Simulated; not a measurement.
# LaIr3B2, r2SCAN: a self-consistent calculation at fixed positions

Program: an electronic-structure code (development build), plane waves with its own PAW datasets. The cell is disordered. It was generated, and needn't be a real material.

## Input

Lengths are in Å, energies in eV and positions fractional. Keys for the starting density, mixing and convergence are left out.

```yaml
crystal:
  lattice:
    - [4.317655, 0.286292, 0.263416]
    - [1.35388, 4.854608, 0.159186]
    - [-0.065501, -0.329636, 4.423072]
  atoms:
    - { symbol: La, position: [0.52342, 0.073565, 0.529836] }
    - { symbol: Ir, position: [0.051384, 0.582117, 0.315552] }
    - { symbol: Ir, position: [0.563936, 0.451952, 0.024394] }
    - { symbol: Ir, position: [0.109791, 0.111299, 0.051103] }
    - { symbol: B, position: [0.666075, 0.516895, 0.567701] }
    - { symbol: B, position: [0.779119, 0.879518, 0.007047] }
kpoints:
  mp_grid: { grid: [5, 4, 4], shift: [0.5, 0.0, 0.0] }
magnetization:
  spin_polarized: false
scf:
  occupations: { method: fermi_dirac }
  lower_state_search: "off"
hamiltonian:
  pseudopotentials: { kind: paw }
  xc: r2scan
basis:
  ecutwfc: 500
```

## Result

- Free energy: -42420.6369 eV per cell, -7070.1062 eV per atom (its zero depends on the PAW datasets)
- Energy extrapolated to zero smearing: -42420.5712 eV per cell
- Valence electrons: 68
- k-points at the start of the run: 42
- Spin: not polarised

Electrons near each atom are the smooth valence density's integral over a sphere (radii in Å: La 1.40, Ir 1.40, B 1.15). The spheres may overlap, only waves up to 11 Å⁻¹ are summed, and the values aren't ionic charges.

| Atom | Electrons |
|---|---|
| La 1 | 8.65 |
| Ir 2 | 16.41 |
| Ir 3 | 16.33 |
| Ir 4 | 16.27 |
| B 5 | 2.86 |
| B 6 | 2.79 |

Long-wave Fourier components of the smooth valence density, as its integral over the cell times exp(-iG·r), in electrons:

| h k l | d, Å | Re | Im |
|---|---|---|---|
| 0 1 0 | 4.746 | -8.56 | -7.54 |
| 0 0 1 | 4.424 | 13.8 | -16.1 |
| 1 0 0 | 4.081 | 3.37 | -2.59 |
| 1 1 0 | 3.784 | 1.16 | -0.99 |
| 0 1 -1 | 3.340 | -2.80 | -16.8 |
| 0 1 1 | 3.142 | 2.41 | -1.45 |
| 1 0 1 | 3.092 | -5.64 | -12.4 |
| 1 0 -1 | 2.915 | 3.85 | 9.21 |
| 1 1 1 | 2.884 | 19.0 | -9.13 |
| 1 1 -1 | 2.867 | 12.0 | -16.2 |
| 1 -1 0 | 2.681 | 5.32 | -8.66 |
| 1 2 0 | 2.437 | -12.2 | -12.8 |
| 0 2 0 | 2.373 | 13.7 | -10.9 |
| 1 -1 1 | 2.372 | 16.6 | 0.87 |

This state isn't known to be the ground state.
